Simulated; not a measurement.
# Cu2Se2, r2SCAN: a self-consistent calculation at fixed positions

Program: an electronic-structure code (development build), plane waves with its own PAW datasets. The cell is a known structure type with other elements put in, then strained and with its atoms displaced. It was generated, and needn't be a real material.

## Input

Lengths are in Å, energies in eV and positions fractional. Keys for the starting density, mixing and convergence are left out.

```yaml
crystal:
  lattice:
    - [1.98936, 3.360442, -0.004944]
    - [-2.007179, 3.37073, 0.073281]
    - [-0.127682, 0.064399, 6.173324]
  atoms:
    - { symbol: Cu, position: [0.344174, 0.342247, 0.013881] }
    - { symbol: Cu, position: [0.64252, 0.672277, 0.496803] }
    - { symbol: Se, position: [0.315482, 0.339903, 0.379726] }
    - { symbol: Se, position: [0.645732, 0.664829, 0.886935] }
kpoints:
  mp_grid: { grid: [5, 5, 3], shift: [0.0, 0.5, 0.0] }
magnetization:
  spin_polarized: false
scf:
  occupations: { method: fermi_dirac }
  lower_state_search: "off"
hamiltonian:
  pseudopotentials: { kind: paw }
  xc: r2scan
basis:
  ecutwfc: 500
```

## Result

- Free energy: -24219.2432 eV per cell, -6054.8108 eV per atom (its zero depends on the PAW datasets)
- Energy extrapolated to zero smearing: -24219.1820 eV per cell
- Valence electrons: 70
- k-points at the start of the run: 38
- Spin: not polarised

Electrons near each atom are the smooth valence density's integral over a sphere (radii in Å: Cu 1.40, Se 1.40). The spheres may overlap, only waves up to 11 Å⁻¹ are summed, and the values aren't ionic charges.

| Atom | Electrons |
|---|---|
| Cu 1 | 18.73 |
| Cu 2 | 18.60 |
| Se 3 | 15.17 |
| Se 4 | 15.14 |

Long-wave Fourier components of the smooth valence density, as the integral over the cell of the density times exp(-iG·r), in electrons:

| h k l | d, Å | Re | Im |
|---|---|---|---|
| 0 0 1 | 6.169 | 0.38 | -2.37 |
| 0 1 0 | 3.442 | -27.9 | 0.90 |
| 1 0 0 | 3.428 | -30.0 | -2.21 |
| 1 1 0 | 3.365 | -22.7 | -1.11 |
| 0 0 2 | 3.084 | 31.5 | 20.0 |
| 0 1 1 | 3.065 | -14.5 | -9.99 |
| 1 0 -1 | 3.027 | 12.5 | -9.13 |
| 1 1 1 | 2.980 | 15.1 | 14.6 |
| 1 0 1 | 2.966 | -14.0 | -9.99 |
| 0 1 -1 | 2.950 | 12.0 | -12.3 |
| 1 1 -1 | 2.929 | -12.0 | 10.3 |
| 0 1 2 | 2.350 | -16.2 | -6.92 |
| 1 0 -2 | 2.321 | -14.8 | 8.15 |
| 1 1 2 | 2.297 | -7.26 | -8.47 |

This state isn't known to be the ground state.
